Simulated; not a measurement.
# K4O6Pb4, r2SCAN: a self-consistent calculation at fixed positions

Program: an electronic-structure code (development build), plane waves with its own PAW datasets. The cell is strained, with displaced atoms. It was generated, and needn't be a real material.

## Input

Lengths are in Å, energies in eV and positions fractional. Keys for the starting density, mixing and convergence are left out.

```yaml
crystal:
  lattice:
    - [-4.254082, 4.163513, 4.189459]
    - [4.155172, -4.26545, 4.192487]
    - [4.404744, 4.416112, -4.291397]
  atoms:
    - { symbol: K, position: [0.050937, 0.060523, 0.0566] }
    - { symbol: K, position: [0.524104, 0.012788, 0.466847] }
    - { symbol: K, position: [0.460032, 0.484906, 0.003116] }
    - { symbol: K, position: [0.971132, 0.451364, 0.492118] }
    - { symbol: O, position: [0.245152, 0.516047, 0.268457] }
    - { symbol: O, position: [0.738752, 0.945479, 0.184236] }
    - { symbol: O, position: [0.289944, 0.241373, 0.529474] }
    - { symbol: O, position: [0.196019, 0.746722, 0.956553] }
    - { symbol: O, position: [0.555675, 0.286335, 0.264965] }
    - { symbol: O, position: [0.975805, 0.218098, 0.748356] }
    - { symbol: Pb, position: [0.496277, 0.513884, 0.498198] }
    - { symbol: Pb, position: [0.503942, 0.005225, 0.983348] }
    - { symbol: Pb, position: [0.001689, 0.493643, 0.004099] }
    - { symbol: Pb, position: [0.001686, 0.988113, 0.487693] }
kpoints:
  mp_grid: { grid: [3, 3, 3], shift: [0.5, 0.0, 0.0] }
magnetization:
  spin_polarized: false
scf:
  occupations: { method: fermi_dirac }
  lower_state_search: "off"
hamiltonian:
  pseudopotentials: { kind: paw }
  xc: r2scan
basis:
  ecutwfc: 500
```

## Result

- Free energy: -57268.5436 eV per cell, -4090.6103 eV per atom (its zero depends on the PAW datasets)
- Energy extrapolated to zero smearing: -57268.5436 eV per cell
- Valence electrons: 128
- k-points at the start of the run: 14
- Spin: not polarised

Electrons near each atom are the smooth valence density's integral over a sphere (radii in Å: K 1.40, O 0.95, Pb 1.40). The spheres may overlap, only waves up to 11 Å⁻¹ are summed, and the values aren't ionic charges.

| Atom | Electrons |
|---|---|
| K 1 | 7.88 |
| K 2 | 7.86 |
| K 3 | 7.86 |
| K 4 | 7.88 |
| O 5 | 5.72 |
| O 6 | 5.63 |
| O 7 | 5.66 |
| O 8 | 5.63 |
| O 9 | 5.64 |
| O 10 | 5.64 |
| Pb 11 | 12.13 |
| Pb 12 | 12.05 |
| Pb 13 | 12.18 |
| Pb 14 | 12.06 |

Long-wave Fourier components of the smooth valence density, as the integral over the cell of the density times exp(-iG·r), in electrons:

| h k l | d, Å | Re | Im |
|---|---|---|---|
| 0 0 1 | 6.164 | 0.67 | -13.1 |
| 0 1 -1 | 6.064 | 0.60 | 8.84 |
| 1 0 -1 | 6.055 | 0.39 | -11.0 |
| 1 -1 0 | 5.953 | 0.26 | 11.5 |
| 1 0 0 | 5.923 | 0.39 | -9.99 |
| 0 1 0 | 5.919 | -0.43 | -14.0 |
| 1 -1 1 | 4.287 | -23.1 | -0.38 |
| 1 -1 -1 | 4.277 | -23.6 | 4.67 |
| 1 1 -1 | 4.189 | -24.9 | 2.82 |
| 0 1 -2 | 3.569 | 3.30 | 7.23 |
| 1 0 -2 | 3.565 | -4.32 | -4.99 |
| 1 1 -2 | 3.519 | -3.18 | -7.61 |
| 1 0 1 | 3.484 | 4.82 | 5.36 |
| 0 1 1 | 3.481 | 2.06 | 8.97 |

This state isn't known to be the ground state.
